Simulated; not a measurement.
# Sr3Ga2, a composed functional: a self-consistent calculation at fixed positions

Program: an electronic-structure code (development build), plane waves with its own PAW datasets. The cell is a known structure type with other elements put in, at an estimated volume. It was generated, and needn't be a real material.

## Input

Lengths are in Å, energies in eV and positions fractional. Keys for the starting density, mixing and convergence are left out.

```yaml
crystal:
  lattice:
    - [2.689037, 4.657545, 0.0]
    - [-2.689037, 4.657545, 0.0]
    - [-2.689037, 1.552511, 5.704428]
  atoms:
    - { symbol: Sr, position: [0.405, 0.19, 0.215] }
    - { symbol: Sr, position: [0.595, 0.81, 0.785] }
    - { symbol: Sr, position: [0.0, 0.0, 0.0] }
    - { symbol: Ga, position: [0.8013, 0.3974, 0.4039] }
    - { symbol: Ga, position: [0.1987, 0.6026, 0.5961] }
kpoints:
  mp_grid: { grid: [2, 3, 2], shift: [0, 0, 0] }
magnetization:
  spin_polarized: false
scf:
  occupations: { method: fermi_dirac, width: 0.025 }
hamiltonian:
  pseudopotentials: { kind: paw }
  xc:
    exchange: pbe
    correlation: pbe
    exx: { coeff: 0.498, omega: 0.102 }
basis:
  ecutwfc: 420
```

## Result

The hybrid ran on the mesh above. Its free energy and density were then corrected to a 4×5×3 mesh, by adding the change that a PBE run showed between the two meshes.

- Free energy: -18215.3540 eV per cell, -3643.0708 eV per atom (its zero depends on the PAW datasets)
- Valence electrons: 56
- k-points at the start of the run: 8
- Spin: not polarised

Electrons near each atom are the smooth valence density's integral over a sphere (radii in Å: Sr 1.40, Ga 1.40). The spheres may overlap, only waves up to 11 Å⁻¹ are summed, and the values aren't ionic charges.

| Atom | Electrons |
|---|---|
| Sr 1 | 8.10 |
| Sr 2 | 8.10 |
| Sr 3 | 8.07 |
| Ga 4 | 11.76 |
| Ga 5 | 11.76 |

Long-wave Fourier components of the smooth valence density, as its integral over the cell times exp(-iG·r), in electrons:

| h k l | d, Å | Re | Im |
|---|---|---|---|
| 0 0 1 | 5.704 | -8.18 | 0.00 |
| 1 0 0 | 4.494 | 2.56 | 0.00 |
| 0 1 1 | 4.494 | 2.60 | 0.00 |
| 1 1 0 | 4.494 | 2.56 | 0.00 |
| 1 0 -1 | 4.091 | -6.25 | 0.00 |
| 0 1 0 | 4.091 | -6.22 | 0.00 |
| 1 1 1 | 4.091 | -6.20 | 0.00 |
| 1 0 1 | 3.151 | 2.92 | 0.00 |
| 0 1 2 | 3.151 | 2.91 | 0.00 |
| 1 1 -1 | 3.151 | 2.95 | 0.00 |
| 0 0 2 | 2.852 | 2.60 | 0.00 |
| 0 1 -1 | 2.758 | 29.2 | 0.00 |
| 1 0 -2 | 2.758 | 29.2 | 0.00 |
| 1 1 2 | 2.758 | 29.2 | 0.00 |

This state isn't known to be the ground state.
